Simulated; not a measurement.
# ClBi2Br4Yb, PBEsol +U: a self-consistent calculation at fixed positions

Program: an electronic-structure code (development build), plane waves with its own PAW datasets. The cell is a known structure type with other elements put in, then strained and with its atoms displaced. It was generated, and needn't be a real material.

## Input

Lengths are in Å, energies in eV and positions fractional. Keys for the starting density, mixing and convergence are left out.

```yaml
crystal:
  lattice:
    - [4.542953, -0.02036, 0.024349]
    - [-0.02036, 4.5866, 0.024886]
    - [0.056344, 0.057587, 10.625641]
  atoms:
    - { symbol: Cl, position: [0.962313, 0.009438, 0.512502] }
    - { symbol: Bi, position: [0.522845, 0.479385, 0.704724] }
    - { symbol: Bi, position: [0.503565, 0.534756, 0.279337] }
    - { symbol: Br, position: [0.49417, 0.987651, 0.854935] }
    - { symbol: Br, position: [0.043202, 0.484441, 0.844315] }
    - { symbol: Br, position: [0.524524, 0.02794, 0.161647] }
    - { symbol: Br, position: [0.989712, 0.528229, 0.14654] }
    - { symbol: Yb, position: [0.017076, 0.01777, 0.998012] }
kpoints:
  mp_grid: { grid: [4, 4, 2], shift: [0.0, 0.0, 0.0] }
magnetization:
  spin_polarized: true
scf:
  occupations: { method: fermi_dirac }
hamiltonian:
  pseudopotentials: { kind: paw }
  xc: pbesol
  hubbard:
    projectors: all-electron-ortho-atomic
    sites: [{ species: Yb, l: f, u_eff: 3.33 }]
    double_counting: amf
basis:
  ecutwfc: 420
```

## Result

- Free energy: -50169.0437 eV per cell, -6271.1305 eV per atom (its zero depends on the PAW datasets)
- Energy extrapolated to zero smearing: -50168.9563 eV per cell
- Valence electrons: 89
- k-points at the start of the run: 20
- Spin: collinear, with every site's spin moment under 0.01 μB

Electrons near each atom are the smooth valence density's integral over a sphere (radii in Å: Cl 1.28, Bi 1.40, Br 1.40, Yb 1.40). The spheres may overlap, only waves up to 11 Å⁻¹ are summed, and the values aren't ionic charges.

| Atom | Electrons |
|---|---|
| Cl 1 | 6.06 |
| Bi 2 | 12.76 |
| Bi 3 | 12.90 |
| Br 4 | 6.28 |
| Br 5 | 6.29 |
| Br 6 | 6.33 |
| Br 7 | 6.32 |
| Yb 8 | 22.30 |

Eigenvalues of the Hubbard occupation matrices (spin up; spin down):

- Yb 8 4f: 0.98 0.98 0.98 0.99 0.99 0.99 0.99; 0.98 0.98 0.98 0.99 0.99 0.99 0.99

Long-wave Fourier components of the smooth valence density, as its integral over the cell times exp(-iG·r), in electrons:

| h k l | d, Å | Re | Im |
|---|---|---|---|
| 0 0 1 | 10.625 | 24.7 | 0.34 |
| 0 0 2 | 5.312 | -1.23 | -2.27 |
| 0 1 0 | 4.586 | 3.52 | -1.66 |
| 1 0 0 | 4.543 | 3.02 | 0.50 |
| 0 1 1 | 4.228 | 22.4 | -1.50 |
| 0 1 -1 | 4.194 | 15.1 | -2.22 |
| 1 0 1 | 4.193 | 19.7 | -2.71 |
| 1 0 -1 | 4.161 | 18.4 | -5.13 |
| 0 0 3 | 3.542 | 11.3 | 3.96 |
| 0 1 2 | 3.490 | 36.4 | -1.11 |
| 1 0 2 | 3.471 | 40.4 | -1.34 |
| 0 1 -2 | 3.453 | 38.5 | -4.70 |
| 1 0 -2 | 3.434 | 35.2 | -2.95 |
| 1 -1 0 | 3.242 | 24.9 | 1.05 |

This state isn't known to be the ground state.
